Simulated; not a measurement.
# AgMgAs, a composed functional: a self-consistent calculation at fixed positions

Program: an electronic-structure code (development build), plane waves with its own PAW datasets. The cell is a known structure type with other elements put in, at an estimated volume. It was generated, and needn't be a real material.

## Input

Lengths are in Å, energies in eV and positions fractional. Keys for the starting density, mixing and convergence are left out.

```yaml
crystal:
  lattice:
    - [0.0, 3.260537, 3.260537]
    - [3.260537, 0.0, 3.260537]
    - [3.260537, 3.260537, 0.0]
  atoms:
    - { symbol: Ag, position: [0.25, 0.25, 0.25] }
    - { symbol: Mg, position: [0.5, 0.5, 0.5] }
    - { symbol: As, position: [0.0, 0.0, 0.0] }
kpoints:
  mp_grid: { grid: [5, 5, 5], shift: [0.0, 0.0, 0.0] }
magnetization:
  spin_polarized: false
scf:
  occupations: { method: gaussian, width: 0.0862 }
  lower_state_search: "off"
hamiltonian:
  pseudopotentials: { kind: paw }
  xc: { exchange: r2scan, correlation: pbe }
basis:
  ecutwfc: 500
```

## Result

- Free energy: -14394.4074 eV per cell, -4798.1358 eV per atom (its zero depends on the PAW datasets)
- Energy extrapolated to zero smearing: -14394.4064 eV per cell
- Valence electrons: 44
- k-points at the start of the run: 10
- Spin: not polarised

Electrons near each atom are the smooth valence density's integral over a sphere (radii in Å: Ag 1.40, Mg 1.40, As 1.40). The spheres may overlap, only waves up to 11 Å⁻¹ are summed, and the values aren't ionic charges.

| Atom | Electrons |
|---|---|
| Ag 1 | 18.11 |
| Mg 2 | 8.65 |
| As 3 | 13.92 |

Long-wave Fourier components of the smooth valence density, as its integral over the cell times exp(-iG·r), in electrons:

| h k l | d, Å | Re | Im |
|---|---|---|---|
| 0 0 1 | 3.765 | 3.85 | -14.5 |
| 0 1 0 | 3.765 | 3.85 | -14.5 |
| 1 0 0 | 3.765 | 3.85 | -14.5 |
| 1 1 1 | 3.765 | 3.85 | 14.5 |
| 0 1 1 | 3.260 | 4.47 | 0.00 |
| 1 0 1 | 3.260 | 4.47 | 0.00 |
| 1 1 0 | 3.260 | 4.47 | 0.00 |
| 0 1 -1 | 2.305 | 24.3 | 0.00 |
| 1 0 -1 | 2.305 | 24.3 | 0.00 |
| 1 1 2 | 2.305 | 24.3 | 0.00 |
| 1 2 1 | 2.305 | 24.3 | 0.00 |
| 1 -1 0 | 2.305 | 24.3 | 0.00 |
| 2 1 1 | 2.305 | 24.3 | 0.00 |
| 0 1 2 | 1.966 | 1.24 | 8.12 |

This state isn't known to be the ground state.
